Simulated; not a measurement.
# Li11Cl12, PBE: a self-consistent calculation at fixed positions

Program: an electronic-structure code (development build), plane waves with its own PAW datasets. The cell is a crystal's, with a point defect. It was generated, and needn't be a real material.

## Input

Lengths are in Å, energies in eV and positions fractional. Keys for the starting density, mixing and convergence are left out.

```yaml
crystal:
  lattice:
    - [0.0, 5.10046064, 5.10046064]
    - [5.10046064, 0.0, 5.10046064]
    - [7.65069096, 7.65069096, 0.0]
  atoms:
    - { symbol: Li, position: [0.0, 0.0, 0.333333333] }
    - { symbol: Li, position: [0.0, 0.0, 0.666666667] }
    - { symbol: Li, position: [0.0, 0.5, 0.0] }
    - { symbol: Li, position: [0.0, 0.5, 0.333333333] }
    - { symbol: Li, position: [0.0, 0.5, 0.666666667] }
    - { symbol: Li, position: [0.5, 0.0, 0.0] }
    - { symbol: Li, position: [0.5, 0.0, 0.333333333] }
    - { symbol: Li, position: [0.5, 0.0, 0.666666667] }
    - { symbol: Li, position: [0.5, 0.5, 0.0] }
    - { symbol: Li, position: [0.5, 0.5, 0.333333333] }
    - { symbol: Li, position: [0.5, 0.5, 0.666666667] }
    - { symbol: Cl, position: [0.25, 0.25, 0.166666667] }
    - { symbol: Cl, position: [0.25, 0.25, 0.5] }
    - { symbol: Cl, position: [0.25149722, 0.25149722, 0.832335187], spin: 0.1667 }
    - { symbol: Cl, position: [0.25149722, 0.74850278, 0.167664813], spin: 0.1667 }
    - { symbol: Cl, position: [0.25, 0.75, 0.5] }
    - { symbol: Cl, position: [0.25149722, 0.74850278, 0.832335187], spin: 0.1667 }
    - { symbol: Cl, position: [0.74850278, 0.25149722, 0.167664813], spin: 0.1667 }
    - { symbol: Cl, position: [0.75, 0.25, 0.5] }
    - { symbol: Cl, position: [0.74850278, 0.25149722, 0.832335187], spin: 0.1667 }
    - { symbol: Cl, position: [0.74850278, 0.74850278, 0.167664813], spin: 0.1667 }
    - { symbol: Cl, position: [0.75, 0.75, 0.5] }
    - { symbol: Cl, position: [0.75, 0.75, 0.833333333] }
kpoints:
  mp_grid: { grid: [3, 3, 2], shift: [0.5, 0.5, 0.5] }
magnetization:
  spin_polarized: true
scf:
  occupations: { method: fermi_dirac, width: 0.0452 }
hamiltonian:
  pseudopotentials: { kind: paw }
  xc: pbe
basis:
  ecutwfc: 420
```

## Result

- Free energy: -15244.5524 eV per cell, -662.8066 eV per atom (its zero depends on the PAW datasets)
- Energy extrapolated to zero smearing: -15244.5061 eV per cell
- Valence electrons: 117
- k-points at the start of the run: 6
- Spin: collinear
- Total spin moment of the cell: about 0.4 μB

Electrons near each atom are the smooth valence density's integral over a sphere (radii in Å: Li 1.40, Cl 1.28). The spheres may overlap, only waves up to 11 Å⁻¹ are summed, and the values aren't ionic charges. The spin moments are the program's own, from other spheres that don't overlap.

| Atom | Electrons | Spin moment, μB |
|---|---|---|
| Li 1 | 2.68 | 0.00 |
| Li 2 | 2.68 | 0.00 |
| Li 3 | 2.67 | 0.00 |
| Li 4 | 2.68 | 0.00 |
| Li 5 | 2.68 | 0.00 |
| Li 6 | 2.67 | 0.00 |
| Li 7 | 2.68 | 0.00 |
| Li 8 | 2.68 | 0.00 |
| Li 9 | 2.67 | 0.00 |
| Li 10 | 2.71 | 0.00 |
| Li 11 | 2.71 | 0.00 |
| Cl 12 | 6.26 | 0.01 |
| Cl 13 | 6.27 | 0.01 |
| Cl 14 | 6.21 | 0.05 |
| Cl 15 | 6.21 | 0.05 |
| Cl 16 | 6.27 | 0.01 |
| Cl 17 | 6.21 | 0.05 |
| Cl 18 | 6.21 | 0.05 |
| Cl 19 | 6.27 | 0.01 |
| Cl 20 | 6.21 | 0.05 |
| Cl 21 | 6.21 | 0.05 |
| Cl 22 | 6.27 | 0.01 |
| Cl 23 | 6.26 | 0.01 |

Long-wave Fourier components of the smooth valence density, as its integral over the cell times exp(-iG·r), in electrons:

| h k l | d, Å | Re | Im |
|---|---|---|---|
| 0 0 1 | 8.834 | -2.87 | 0.00 |
| 1 1 1 | 6.247 | -2.73 | 0.00 |
| 0 1 0 | 5.889 | -2.77 | 0.00 |
| 1 0 0 | 5.889 | -2.77 | 0.00 |
| 0 1 1 | 5.889 | -2.51 | 0.00 |
| 1 0 1 | 5.889 | -2.51 | 0.00 |
| 1 1 0 | 5.101 | -2.24 | 0.00 |
| 1 1 2 | 5.101 | -2.62 | 0.00 |
| 0 0 2 | 4.417 | -2.55 | 0.00 |
| 0 1 2 | 4.285 | -2.00 | 0.00 |
| 1 0 2 | 4.285 | -2.00 | 0.00 |
| 0 1 -1 | 4.285 | -2.31 | 0.00 |
| 1 0 -1 | 4.285 | -2.31 | 0.00 |
| 1 1 3 | 3.607 | -1.91 | 0.00 |

This state isn't known to be the ground state.
